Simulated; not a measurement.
# NO2H3, r2SCAN: a self-consistent calculation at fixed positions

Program: an electronic-structure code (development build), plane waves with its own PAW datasets. The system is an isolated atom, molecule or cluster in a periodic box.

## Input

Lengths are in Å, energies in eV and positions fractional. Keys for the starting density, mixing and convergence are left out.

```yaml
crystal:
  lattice:
    - [12.993494, 0.0, 0.0]
    - [0.0, 11.325312, 0.0]
    - [0.0, 0.0, 12.312076]
  atoms:
    - { symbol: "N", position: [0.553366886, 0.520282947, 0.557987495] }
    - { symbol: O, position: [0.516671764, 0.485509344, 0.455461304] }
    - { symbol: O, position: [0.420637276, 0.461222253, 0.452985625] }
    - { symbol: H, position: [0.618404715, 0.562196972, 0.53963133] }
    - { symbol: H, position: [0.567411906, 0.437803028, 0.597285137] }
    - { symbol: H, position: [0.381595285, 0.502696585, 0.402714863] }
kpoints:
  mp_grid: { grid: [1, 1, 1], shift: [0.0, 0.0, 0.0] }
magnetization:
  spin_polarized: false
scf:
  occupations: { method: cold, width: 0.0649 }
  lower_state_search: "off"
hamiltonian:
  pseudopotentials: { kind: paw }
  xc: r2scan
basis:
  ecutwfc: 500
```

## Result

- Free energy: -1563.8595 eV per cell, -260.6433 eV per atom (its zero depends on the PAW datasets)
- Energy extrapolated to zero smearing: -1563.8595 eV per cell
- Valence electrons: 20
- k-points at the start of the run: 1
- Spin: not polarised

Electrons near each atom are the smooth valence density's integral over a sphere (radii in Å: N 1.02, O 0.95, H 0.66). The spheres may overlap, only waves up to 11 Å⁻¹ are summed, and the values aren't ionic charges.

| Atom | Electrons |
|---|---|
| N 1 | 5.48 |
| O 2 | 6.16 |
| O 3 | 6.21 |
| H 4 | 1.01 |
| H 5 | 0.89 |
| H 6 | 1.16 |

Long-wave Fourier components of the smooth valence density, as its integral over the cell times exp(-iG·r), in electrons:

| h k l | d, Å | Re | Im |
|---|---|---|---|
| 1 0 0 | 12.993 | -18.0 | -0.26 |
| 0 0 1 | 12.312 | -18.4 | -1.32 |
| 0 1 0 | 11.325 | -19.1 | -1.35 |
| 1 0 1 | 8.937 | 14.8 | 1.45 |
| 1 0 -1 | 8.937 | 18.4 | -0.90 |
| 1 1 0 | 8.537 | 16.3 | 1.46 |
| 1 -1 0 | 8.537 | 18.1 | -0.97 |
| 0 1 1 | 8.335 | 16.8 | 2.55 |
| 0 1 -1 | 8.335 | 18.3 | -0.04 |
| 1 1 1 | 7.016 | -12.6 | -2.41 |
| 1 1 -1 | 7.016 | -17.3 | -0.36 |
| 1 -1 1 | 7.016 | -15.7 | -0.41 |
| 1 -1 -1 | 7.016 | -17.7 | 2.16 |
| 2 0 0 | 6.497 | 13.0 | 0.11 |

This state isn't known to be the ground state.
